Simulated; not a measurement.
# B2O6Li2Cd2, a composed functional: a self-consistent calculation at fixed positions

Program: an electronic-structure code (development build), plane waves with its own PAW datasets. The cell is strained, with displaced atoms. It was generated, and needn't be a real material.

## Input

Lengths are in Å, energies in eV and positions fractional. Keys for the starting density, mixing and convergence are left out.

```yaml
crystal:
  lattice:
    - [1.943673, 3.980598, 2.59457]
    - [5.98178, 0.00461, -0.00741]
    - [-0.025831, 0.128664, -5.195024]
  atoms:
    - { symbol: B, position: [0.181102, 0.691655, 0.936102] }
    - { symbol: B, position: [0.828292, 0.280174, 0.074664] }
    - { symbol: O, position: [0.364293, 0.835657, 0.842429] }
    - { symbol: O, position: [0.646637, 0.160032, 0.133338] }
    - { symbol: O, position: [0.246598, 0.684924, 0.196624] }
    - { symbol: O, position: [0.731242, 0.289568, 0.777192] }
    - { symbol: Li, position: [0.410708, 0.345895, 0.346506] }
    - { symbol: Li, position: [0.584418, 0.648453, 0.666209] }
    - { symbol: Cd, position: [0.108836, 0.277227, 0.716438] }
    - { symbol: Cd, position: [0.827926, 0.755348, 0.240405] }
    - { symbol: O, position: [0.106375, 0.299408, 0.334638] }
    - { symbol: O, position: [0.973462, 0.682935, 0.718557] }
kpoints:
  mp_grid: { grid: [5, 4, 4], shift: [0.5, 0.0, 0.0] }
magnetization:
  spin_polarized: false
scf:
  occupations: { method: fermi_dirac }
  lower_state_search: "off"
hamiltonian:
  pseudopotentials: { kind: paw }
  xc: { exchange: r2scan, correlation: pbe }
basis:
  ecutwfc: 500
```

## Result

- Free energy: -20676.2370 eV per cell, -1723.0197 eV per atom (its zero depends on the PAW datasets)
- Energy extrapolated to zero smearing: -20676.2370 eV per cell
- Valence electrons: 88
- k-points at the start of the run: 42
- Spin: not polarised

Electrons near each atom are the smooth valence density's integral over a sphere (radii in Å: B 1.15, O 0.95, Li 1.40, Cd 1.40). The spheres may overlap, only waves up to 11 Å⁻¹ are summed, and the values aren't ionic charges.

| Atom | Electrons |
|---|---|
| B 1 | 6.61 |
| B 2 | 4.62 |
| O 3 | 5.74 |
| O 4 | 5.81 |
| O 5 | 6.10 |
| O 6 | 5.94 |
| Li 7 | 4.61 |
| Li 8 | 3.79 |
| Cd 9 | 18.98 |
| Cd 10 | 18.85 |
| O 11 | 5.93 |
| O 12 | 6.20 |

Long-wave Fourier components of the smooth valence density, as its integral over the cell times exp(-iG·r), in electrons:

| h k l | d, Å | Re | Im |
|---|---|---|---|
| 0 1 0 | 5.396 | -7.99 | -0.30 |
| 0 0 1 | 4.421 | 3.97 | 1.05 |
| 1 0 -1 | 4.322 | -22.1 | -0.46 |
| 1 1 0 | 4.227 | -16.7 | 0.58 |
| 1 0 0 | 4.042 | 19.4 | 1.56 |
| 0 1 1 | 3.871 | 24.3 | 2.99 |
| 1 1 -1 | 3.861 | -13.3 | 0.91 |
| 0 1 -1 | 3.096 | -13.2 | 8.25 |
| 1 -1 -1 | 3.033 | -4.71 | 5.31 |
| 1 2 0 | 2.894 | -12.5 | -0.78 |
| 1 -1 0 | 2.720 | 2.77 | 5.95 |
| 0 2 0 | 2.698 | -43.8 | 2.74 |
| 1 1 1 | 2.607 | 27.3 | 6.21 |
| 1 0 -2 | 2.598 | -21.7 | 0.64 |

This state isn't known to be the ground state.
